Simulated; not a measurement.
# CsEuSe3, a composed functional +U: a self-consistent calculation at fixed positions

Program: an electronic-structure code (development build), plane waves with its own PAW datasets. The cell is a known structure type with other elements put in, at an estimated volume. It was generated, and needn't be a real material.

## Input

Lengths are in Å, energies in eV and positions fractional. Keys for the starting density, mixing and convergence are left out.

```yaml
crystal:
  lattice:
    - [5.48685187, 0.0, 0.0]
    - [0.0, 5.48685187, 0.0]
    - [0.0, 0.0, 5.51729037]
  atoms:
    - { symbol: Cs, position: [0.0, 0.0, 0.0] }
    - { symbol: Eu, position: [0.5, 0.5, 0.512] }
    - { symbol: Se, position: [0.5, 0.5, 0.974] }
    - { symbol: Se, position: [0.0, 0.5, 0.5] }
    - { symbol: Se, position: [0.5, 0.0, 0.5] }
kpoints:
  mp_grid: { grid: [4, 4, 3], shift: [0.5, 0.5, 0.5] }
magnetization:
  spin_polarized: false
scf:
  occupations: { method: fermi_dirac }
hamiltonian:
  pseudopotentials: { kind: paw }
  xc: { exchange: { slater: 0.15, rpbe: 0.85 }, correlation: lda }
  hubbard:
    projectors: all-electron-ortho-atomic
    sites: [{ species: Eu, l: f, u_eff: 4.39 }]
basis:
  ecutwfc: 420
```

## Result

- Free energy: -30994.2580 eV per cell, -6198.8516 eV per atom (its zero depends on the PAW datasets)
- Energy extrapolated to zero smearing: -30994.1516 eV per cell
- Valence electrons: 74
- k-points at the start of the run: 24 (the crystal's symmetry wasn't imposed)
- Spin: not polarised

Electrons near each atom are the smooth valence density's integral over a sphere (radii in Å: Cs 1.40, Eu 1.40, Se 1.40). The spheres may overlap, only waves up to 11 Å⁻¹ are summed, and the values aren't ionic charges.

| Atom | Electrons |
|---|---|
| Cs 1 | 6.72 |
| Eu 2 | 14.85 |
| Se 3 | 15.05 |
| Se 4 | 15.02 |
| Se 5 | 15.02 |

Eigenvalues of the Hubbard occupation matrices (for one spin):

- Eu 2 4f: 0.00 0.04 0.04 0.05 0.99 0.99 0.99

Long-wave Fourier components of the smooth valence density, as its integral over the cell times exp(-iG·r), in electrons:

| h k l | d, Å | Re | Im |
|---|---|---|---|
| 0 0 1 | 5.517 | -21.9 | 3.37 |
| 0 1 0 | 5.487 | -21.7 | 0.00 |
| 1 0 0 | 5.487 | -21.7 | 0.00 |
| 0 1 1 | 3.890 | 3.69 | -2.96 |
| 0 1 -1 | 3.890 | 3.69 | 2.96 |
| 1 0 1 | 3.890 | 3.69 | -2.96 |
| 1 0 -1 | 3.890 | 3.69 | 2.96 |
| 1 1 0 | 3.880 | 3.54 | 0.00 |
| 1 -1 0 | 3.880 | 3.54 | 0.00 |
| 1 1 1 | 3.174 | 27.1 | 2.62 |
| 1 1 -1 | 3.174 | 27.1 | -2.62 |
| 1 -1 1 | 3.174 | 27.1 | 2.62 |
| 1 -1 -1 | 3.174 | 27.1 | -2.62 |
| 0 0 2 | 2.759 | 41.6 | 2.00 |

This state isn't known to be the ground state.
